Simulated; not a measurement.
# Os4S7Se, r2SCAN: a self-consistent calculation at fixed positions

Program: an electronic-structure code (development build), plane waves with its own PAW datasets. The cell is a crystal's, with a point defect. It was generated, and needn't be a real material.

## Input

Lengths are in Å, energies in eV and positions fractional. Keys for the starting density, mixing and convergence are left out.

```yaml
crystal:
  lattice:
    - [5.828175, -0.024806, -0.260455]
    - [-0.024806, 5.950136, -0.17089]
    - [-0.260455, -0.17089, 5.5915]
  atoms:
    - { symbol: Os, position: [0.010763, 0.014411, 0.005822] }
    - { symbol: Os, position: [0.479493, 0.996252, 0.515306] }
    - { symbol: Os, position: [0.50392, 0.499806, 0.013847] }
    - { symbol: Os, position: [0.996934, 0.504883, 0.502743] }
    - { symbol: S, position: [0.385893, 0.37376, 0.398593] }
    - { symbol: S, position: [0.104725, 0.601632, 0.883298] }
    - { symbol: S, position: [0.875807, 0.121964, 0.609712] }
    - { symbol: S, position: [0.614085, 0.873012, 0.116137] }
    - { symbol: Se, position: [0.600215, 0.604914, 0.602426] }
    - { symbol: S, position: [0.899158, 0.369178, 0.120599] }
    - { symbol: S, position: [0.126765, 0.864832, 0.409646] }
    - { symbol: S, position: [0.395816, 0.107184, 0.891814] }
kpoints:
  mp_grid: { grid: [3, 3, 3], shift: [0.5, 0.5, 0.0] }
magnetization:
  spin_polarized: false
scf:
  occupations: { method: cold, width: 0.0216 }
  lower_state_search: "off"
hamiltonian:
  pseudopotentials: { kind: paw }
  xc: r2scan
basis:
  ecutwfc: 500
```

## Result

- Free energy: -57412.0204 eV per cell, -4784.3350 eV per atom (its zero depends on the PAW datasets)
- Energy extrapolated to zero smearing: -57412.0204 eV per cell
- Valence electrons: 122
- k-points at the start of the run: 14
- Spin: not polarised

Electrons near each atom are the smooth valence density's integral over a sphere (radii in Å: Os 1.40, S 1.32, Se 1.40). The spheres may overlap, only waves up to 11 Å⁻¹ are summed, and the values aren't ionic charges.

| Atom | Electrons |
|---|---|
| Os 1 | 14.90 |
| Os 2 | 15.23 |
| Os 3 | 14.98 |
| Os 4 | 15.24 |
| S 5 | 5.70 |
| S 6 | 5.61 |
| S 7 | 5.47 |
| S 8 | 5.51 |
| Se 9 | 15.53 |
| S 10 | 5.70 |
| S 11 | 5.63 |
| S 12 | 5.63 |

Long-wave Fourier components of the smooth valence density, as its integral over the cell times exp(-iG·r), in electrons:

| h k l | d, Å | Re | Im |
|---|---|---|---|
| 0 1 0 | 5.942 | -8.05 | 4.86 |
| 1 0 0 | 5.809 | -7.93 | 3.22 |
| 0 0 1 | 5.567 | -8.44 | 5.72 |
| 1 0 -1 | 4.217 | 8.83 | 1.57 |
| 0 1 -1 | 4.190 | 9.36 | -3.61 |
| 1 -1 0 | 4.180 | 7.70 | -0.86 |
| 1 1 0 | 4.128 | 2.33 | -12.3 |
| 0 1 1 | 3.946 | 2.77 | -8.93 |
| 1 0 1 | 3.847 | 3.17 | -7.55 |
| 1 1 -1 | 3.499 | 23.5 | 6.24 |
| 1 -1 -1 | 3.381 | 23.4 | -0.46 |
| 1 -1 1 | 3.305 | 23.8 | 4.68 |
| 1 1 1 | 3.159 | 30.3 | 5.28 |
| 0 2 0 | 2.971 | 39.4 | -9.58 |

This state isn't known to be the ground state.
